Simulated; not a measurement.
# H2Sn2Ga2Ca2, PBE: a self-consistent calculation at fixed positions

Program: an electronic-structure code (development build), plane waves with its own PAW datasets. The cell is strained, with displaced atoms. It was generated, and needn't be a real material.

## Input

Lengths are in Å, energies in eV and positions fractional. Keys for the starting density, mixing and convergence are left out.

```yaml
crystal:
  lattice:
    - [6.660371, 3.891896, -0.012812]
    - [-2.222698, 3.896355, 0.008649]
    - [-0.012156, 0.004295, 4.97499]
  atoms:
    - { symbol: H, position: [0.330315, 0.968521, 0.998228] }
    - { symbol: H, position: [0.843058, 0.556372, 0.984887] }
    - { symbol: Sn, position: [0.163632, 0.501867, 0.446179] }
    - { symbol: Sn, position: [0.666751, 0.988404, 0.481621] }
    - { symbol: Ga, position: [0.32789, 0.00307, 0.593881] }
    - { symbol: Ga, position: [0.845682, 0.494773, 0.627791] }
    - { symbol: Ca, position: [0.993156, 0.005626, 0.952507] }
    - { symbol: Ca, position: [0.488516, 0.494047, 0.961358] }
kpoints:
  mp_grid: { grid: [3, 4, 4], shift: [0.0, 0.5, 0.5] }
magnetization:
  spin_polarized: false
scf:
  occupations: { method: fermi_dirac, width: 0.0701 }
  lower_state_search: "off"
hamiltonian:
  pseudopotentials: { kind: paw }
  xc: pbe
basis:
  ecutwfc: 420
```

## Result

- Free energy: -23282.4771 eV per cell, -2910.3096 eV per atom (its zero depends on the PAW datasets)
- Energy extrapolated to zero smearing: -23282.4763 eV per cell
- Valence electrons: 76
- k-points at the start of the run: 24
- Spin: not polarised

Electrons near each atom are the smooth valence density's integral over a sphere (radii in Å: H 0.66, Sn 1.40, Ga 1.40, Ca 1.40). The spheres may overlap, only waves up to 11 Å⁻¹ are summed, and the values aren't ionic charges.

| Atom | Electrons |
|---|---|
| H 1 | 0.60 |
| H 2 | 0.63 |
| Sn 3 | 12.36 |
| Sn 4 | 12.30 |
| Ga 5 | 12.08 |
| Ga 6 | 12.17 |
| Ca 7 | 8.41 |
| Ca 8 | 8.36 |

Long-wave Fourier components of the smooth valence density, as its integral over the cell times exp(-iG·r), in electrons:

| h k l | d, Å | Re | Im |
|---|---|---|---|
| 1 0 0 | 7.714 | 1.46 | -0.86 |
| 0 0 1 | 4.975 | -22.2 | 13.4 |
| 0 1 0 | 4.486 | 0.05 | 0.29 |
| 1 0 -1 | 4.187 | 3.04 | 0.10 |
| 1 0 1 | 4.174 | -2.96 | 1.67 |
| 1 1 0 | 3.895 | -8.78 | -1.30 |
| 1 -1 0 | 3.860 | -7.71 | -0.73 |
| 2 0 0 | 3.857 | -6.57 | 3.75 |
| 0 1 1 | 3.338 | -1.23 | 0.28 |
| 0 1 -1 | 3.325 | -2.27 | -0.99 |
| 1 1 1 | 3.070 | 39.0 | -3.07 |
| 1 1 -1 | 3.064 | 12.6 | -0.91 |
| 1 -1 -1 | 3.057 | 12.1 | -1.47 |
| 2 0 -1 | 3.053 | 38.5 | 4.69 |

This state isn't known to be the ground state.
